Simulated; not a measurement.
# Os3Tb3Ga9, PBE: a self-consistent calculation at fixed positions

Program: an electronic-structure code (development build), plane waves with its own PAW datasets. The cell is strained, with displaced atoms. It was generated, and needn't be a real material.

## Input

Lengths are in Å, energies in eV and positions fractional. Keys for the starting density, mixing and convergence are left out.

```yaml
crystal:
  lattice:
    - [6.440869, -0.025709, 0.012876]
    - [-0.025709, 6.268416, -0.003982]
    - [0.012876, -0.003982, 6.42617]
  atoms:
    - { symbol: Os, position: [0.98537, 0.491564, 0.492823] }
    - { symbol: Os, position: [0.506133, 0.003043, 0.510801] }
    - { symbol: Os, position: [0.481319, 0.5175, 0.986919] }
    - { symbol: Tb, position: [0.487432, 0.990952, 0.013735] }
    - { symbol: Tb, position: [0.991815, 0.518964, 0.985743] }
    - { symbol: Tb, position: [0.016741, 0.995498, 0.504287] }
    - { symbol: Ga, position: [0.03623, 0.02156, 0.023187] }
    - { symbol: Ga, position: [0.275268, 0.306532, 0.308972] }
    - { symbol: Ga, position: [0.741881, 0.309891, 0.319896] }
    - { symbol: Ga, position: [0.717015, 0.686776, 0.310612] }
    - { symbol: Ga, position: [0.29825, 0.719803, 0.274654] }
    - { symbol: Ga, position: [0.308728, 0.702248, 0.764326] }
    - { symbol: Ga, position: [0.731863, 0.694471, 0.699159] }
    - { symbol: Ga, position: [0.717723, 0.283624, 0.710421] }
    - { symbol: Ga, position: [0.269574, 0.297306, 0.698564] }
kpoints:
  mp_grid: { grid: [3, 3, 3], shift: [0.0, 0.5, 0.0] }
magnetization:
  spin_polarized: false
scf:
  occupations: { method: fermi_dirac, width: 0.0205 }
  lower_state_search: "off"
hamiltonian:
  pseudopotentials: { kind: paw }
  xc: pbe
basis:
  ecutwfc: 420
```

## Result

- Free energy: -98018.8341 eV per cell, -6534.5889 eV per atom (its zero depends on the PAW datasets)
- Energy extrapolated to zero smearing: -98018.7759 eV per cell
- Valence electrons: 222
- k-points at the start of the run: 14
- Spin: not polarised

Electrons near each atom are the smooth valence density's integral over a sphere (radii in Å: Os 1.40, Tb 1.40, Ga 1.40). The spheres may overlap, only waves up to 11 Å⁻¹ are summed, and the values aren't ionic charges.

| Atom | Electrons |
|---|---|
| Os 1 | 15.26 |
| Os 2 | 14.80 |
| Os 3 | 15.09 |
| Tb 4 | 17.06 |
| Tb 5 | 17.06 |
| Tb 6 | 17.00 |
| Ga 7 | 11.90 |
| Ga 8 | 12.37 |
| Ga 9 | 12.58 |
| Ga 10 | 12.45 |
| Ga 11 | 12.37 |
| Ga 12 | 12.75 |
| Ga 13 | 12.45 |
| Ga 14 | 12.39 |
| Ga 15 | 12.39 |

Long-wave Fourier components of the smooth valence density, as its integral over the cell times exp(-iG·r), in electrons:

| h k l | d, Å | Re | Im |
|---|---|---|---|
| 1 0 0 | 6.441 | -3.69 | -3.73 |
| 0 0 1 | 6.426 | -10.6 | 1.57 |
| 0 1 0 | 6.268 | -14.1 | 2.33 |
| 1 0 1 | 4.558 | -14.7 | -13.0 |
| 1 0 -1 | 4.540 | -12.3 | -8.91 |
| 1 -1 0 | 4.510 | -12.1 | -0.86 |
| 0 1 -1 | 4.490 | -9.95 | 11.5 |
| 0 1 1 | 4.484 | -8.17 | 6.96 |
| 1 1 0 | 4.474 | -12.1 | -13.8 |
| 1 -1 1 | 3.698 | -4.89 | 3.89 |
| 1 -1 -1 | 3.685 | -3.14 | 3.70 |
| 1 1 1 | 3.675 | 2.43 | -1.00 |
| 1 1 -1 | 3.668 | 11.3 | 0.12 |
| 2 0 0 | 3.220 | 4.82 | 6.26 |

This state isn't known to be the ground state.
